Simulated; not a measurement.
# S4HgIn2, r2SCAN: a self-consistent calculation at fixed positions

Program: an electronic-structure code (development build), plane waves with its own PAW datasets. The cell is a known structure type with other elements put in, at an estimated volume. It was generated, and needn't be a real material.

## Input

Lengths are in Å, energies in eV and positions fractional. Keys for the starting density, mixing and convergence are left out.

```yaml
crystal:
  lattice:
    - [0.0, 5.631723, 0.0]
    - [5.631723, 0.0, 0.0]
    - [2.815862, 2.815862, -5.764602]
  atoms:
    - { symbol: S, position: [0.367, 0.407, 0.726] }
    - { symbol: S, position: [0.593, 0.093, 0.274] }
    - { symbol: S, position: [0.907, 0.867, 0.726] }
    - { symbol: S, position: [0.133, 0.633, 0.274] }
    - { symbol: Hg, position: [0.0, 0.0, 0.0] }
    - { symbol: In, position: [0.75, 0.25, 0.5] }
    - { symbol: In, position: [0.5, 0.5, 0.0] }
kpoints:
  mp_grid: { grid: [4, 4, 3], shift: [0.5, 0.5, 0.0] }
magnetization:
  spin_polarized: false
scf:
  occupations: { method: gaussian, width: 0.0793 }
  lower_state_search: "off"
hamiltonian:
  pseudopotentials: { kind: paw }
  xc: r2scan
basis:
  ecutwfc: 500
```

## Result

- Free energy: -28678.8283 eV per cell, -4096.9755 eV per atom (its zero depends on the PAW datasets)
- Energy extrapolated to zero smearing: -28678.8283 eV per cell
- Valence electrons: 70
- k-points at the start of the run: 24
- Spin: not polarised

Electrons near each atom are the smooth valence density's integral over a sphere (radii in Å: S 1.32, Hg 1.40, In 1.40). The spheres may overlap, only waves up to 11 Å⁻¹ are summed, and the values aren't ionic charges.

| Atom | Electrons |
|---|---|
| S 1 | 5.29 |
| S 2 | 5.29 |
| S 3 | 5.29 |
| S 4 | 5.29 |
| Hg 5 | 18.61 |
| In 6 | 11.44 |
| In 7 | 11.38 |

Long-wave Fourier components of the smooth valence density, as the integral over the cell of the density times exp(-iG·r), in electrons:

| h k l | d, Å | Re | Im |
|---|---|---|---|
| 0 0 1 | 5.765 | 14.3 | 0.00 |
| 0 1 0 | 5.060 | 6.35 | -8.51 |
| 0 1 1 | 5.060 | 6.35 | 8.51 |
| 1 0 0 | 5.060 | 6.35 | 8.51 |
| 1 0 1 | 5.060 | 6.35 | -8.51 |
| 1 -1 0 | 3.982 | 14.7 | 0.00 |
| 1 1 1 | 3.982 | 14.7 | 0.00 |
| 1 1 0 | 3.276 | 29.5 | 11.9 |
| 1 -1 1 | 3.276 | 29.5 | 11.9 |
| 1 -1 -1 | 3.276 | 29.5 | -11.9 |
| 1 1 2 | 3.276 | 29.5 | -11.9 |
| 0 1 -1 | 3.174 | 5.24 | 8.49 |
| 1 0 -1 | 3.174 | 5.24 | -8.49 |
| 0 1 2 | 3.174 | 5.24 | -8.49 |

This state isn't known to be the ground state.
